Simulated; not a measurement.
# O6Sr2CuAu, r2SCAN +U: a self-consistent calculation at fixed positions

Program: an electronic-structure code (development build), plane waves with its own PAW datasets. The cell is a known structure type with other elements put in, then strained and with its atoms displaced. It was generated, and needn't be a real material.

## Input

Lengths are in Å, energies in eV and positions fractional. Keys for the starting density, mixing and convergence are left out.

```yaml
crystal:
  lattice:
    - [0.006724, 5.243029, -0.00095]
    - [5.227115, 0.006724, -0.023614]
    - [2.635326, 2.625617, -4.051219]
  atoms:
    - { symbol: O, position: [0.211059, 0.296953, 0.994309] }
    - { symbol: O, position: [0.294989, 0.797794, 0.011115] }
    - { symbol: O, position: [0.783333, 0.700531, 0.010385] }
    - { symbol: O, position: [0.690397, 0.206124, 0.005636] }
    - { symbol: O, position: [0.276758, 0.286122, 0.447014] }
    - { symbol: O, position: [0.723535, 0.729407, 0.558545] }
    - { symbol: Sr, position: [0.747936, 0.248817, 0.50027] }
    - { symbol: Sr, position: [0.253275, 0.750577, 0.500343] }
    - { symbol: Cu, position: [0.000876, 0.99627, 0.003772] }
    - { symbol: Au, position: [0.492704, 0.495295, 0.007875] }
kpoints:
  mp_grid: { grid: [4, 4, 5], shift: [0.5, 0.0, 0.5] }
magnetization:
  spin_polarized: true
scf:
  occupations: { method: fermi_dirac }
hamiltonian:
  pseudopotentials: { kind: paw }
  xc: r2scan
  hubbard:
    projectors: all-electron-ortho-atomic
    sites: [{ species: Cu, l: d, u_eff: 1.3 }, { species: O, l: p, u_eff: 0.0 }]
    v: [{ species: [Cu, O], l: [d, p], v: 0.75, r_cut: 2.234 }]
basis:
  ecutwfc: 500
```

## Result

- Free energy: -30312.6159 eV per cell, -3031.2616 eV per atom (its zero depends on the PAW datasets)
- Energy extrapolated to zero smearing: -30312.5389 eV per cell
- Valence electrons: 94
- k-points at the start of the run: 40
- Spin: collinear
- Total spin moment of the cell: about 1.6 μB

Electrons near each atom are the smooth valence density's integral over a sphere (radii in Å: O 0.95, Sr 1.40, Cu 1.40, Au 1.40). The spheres may overlap, only waves up to 11 Å⁻¹ are summed, and the values aren't ionic charges. The spin moments are the program's own, from other spheres that don't overlap.

| Atom | Electrons | Spin moment, μB |
|---|---|---|
| O 1 | 5.84 | 0.12 |
| O 2 | 5.82 | 0.12 |
| O 3 | 5.82 | 0.11 |
| O 4 | 5.84 | 0.11 |
| O 5 | 5.87 | 0.11 |
| O 6 | 5.83 | 0.12 |
| Sr 7 | 8.14 | 0.00 |
| Sr 8 | 8.15 | 0.00 |
| Cu 9 | 19.32 | 0.69 |
| Au 10 | 19.99 | 0.12 |

Long-wave Fourier components of the smooth valence density, as its integral over the cell times exp(-iG·r), in electrons:

| h k l | d, Å | Re | Im |
|---|---|---|---|
| 0 1 1 | 4.407 | 0.48 | 0.21 |
| 1 0 1 | 4.399 | -0.57 | -0.36 |
| 1 0 0 | 4.397 | -1.18 | -0.86 |
| 0 1 0 | 4.370 | -0.10 | 0.01 |
| 0 0 1 | 4.039 | 28.3 | -1.57 |
| 1 1 1 | 3.706 | 25.3 | -0.65 |
| 1 -1 0 | 3.697 | 25.8 | -0.19 |
| 1 1 2 | 2.740 | 22.8 | -0.46 |
| 1 -1 -1 | 2.735 | 23.5 | -0.71 |
| 1 1 0 | 2.722 | 22.7 | 1.44 |
| 1 -1 1 | 2.719 | 22.9 | -1.46 |
| 2 0 1 | 2.622 | 25.9 | -0.67 |
| 0 2 1 | 2.614 | 25.7 | 0.00 |
| 0 1 2 | 2.402 | 8.44 | -0.25 |

This state isn't known to be the ground state.
